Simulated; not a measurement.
# Se4K2Nb2, PBE with spin-orbit coupling: a self-consistent calculation at fixed positions

Program: an electronic-structure code (development build), plane waves with its own PAW datasets. The cell is a known structure type with other elements put in, at an estimated volume. It was generated, and needn't be a real material.

## Input

Lengths are in Å, energies in eV and positions fractional. Keys for the starting density, mixing and convergence are left out.

```yaml
crystal:
  lattice:
    - [1.720608, 2.980176, 0.0]
    - [-1.720608, 2.980176, 0.0]
    - [0.0, 0.0, 16.686556]
  atoms:
    - { symbol: Se, position: [0.3333, 0.3334, 0.153] }
    - { symbol: Se, position: [0.6666, 0.6667, 0.653] }
    - { symbol: Se, position: [0.3333, 0.3334, 0.347] }
    - { symbol: Se, position: [0.6667, 0.6667, 0.847] }
    - { symbol: K, position: [0.0, 0.0, 0.0] }
    - { symbol: K, position: [0.0, 0.0, 0.5] }
    - { symbol: Nb, position: [0.0, 0.0, 0.25], spin: 1, spin_axis: [0.0, 0.0, 1.0] }
    - { symbol: Nb, position: [0.0, 0.0, 0.75], spin: 1, spin_axis: [0.0, 0.0, 1.0] }
kpoints:
  mp_grid: { grid: [6, 6, 1], shift: [0.0, 0.0, 0.5] }
magnetization:
  noncollinear: true
  spin_orbit: true
scf:
  occupations: { method: fermi_dirac }
hamiltonian:
  pseudopotentials: { kind: paw_fr }
  xc: pbe
basis:
  ecutwfc: 420
```

## Result

- Free energy: -34066.6201 eV per cell, -4258.3275 eV per atom (its zero depends on the PAW datasets)
- Energy extrapolated to zero smearing: -34066.6183 eV per cell
- Valence electrons: 108
- k-points at the start of the run: 21
- Spin: spinor wavefunctions, with every site's spin moment under 0.01 μB

Electrons near each atom are the smooth valence density's integral over a sphere (radii in Å: Se 1.40, K 1.40, Nb 1.40). The spheres may overlap, only waves up to 11 Å⁻¹ are summed, and the values aren't ionic charges.

| Atom | Electrons |
|---|---|
| Se 1 | 15.28 |
| Se 2 | 15.28 |
| Se 3 | 15.28 |
| Se 4 | 15.28 |
| K 5 | 7.92 |
| K 6 | 7.92 |
| Nb 7 | 11.58 |
| Nb 8 | 11.58 |

Long-wave Fourier components of the smooth valence density, as its integral over the cell times exp(-iG·r), in electrons:

| h k l | d, Å | Re | Im |
|---|---|---|---|
| 0 0 2 | 8.343 | -28.4 | 0.00 |
| 0 0 4 | 4.172 | -8.99 | 0.00 |
| 0 1 0 | 2.980 | 1.79 | 0.01 |
| 1 0 0 | 2.980 | 1.80 | 0.00 |
| 1 1 0 | 2.980 | 1.80 | 0.00 |
| 0 1 1 | 2.934 | -30.5 | 0.01 |
| 0 1 -1 | 2.934 | 30.5 | -0.01 |
| 1 0 1 | 2.934 | -30.5 | 0.00 |
| 1 0 -1 | 2.934 | 30.5 | 0.01 |
| 1 1 1 | 2.934 | 30.5 | 0.00 |
| 1 1 -1 | 2.934 | -30.5 | 0.01 |
| 0 1 2 | 2.807 | 4.14 | 0.00 |
| 0 1 -2 | 2.807 | 4.14 | 0.00 |
| 1 0 2 | 2.807 | 4.13 | 0.01 |

This state isn't known to be the ground state.
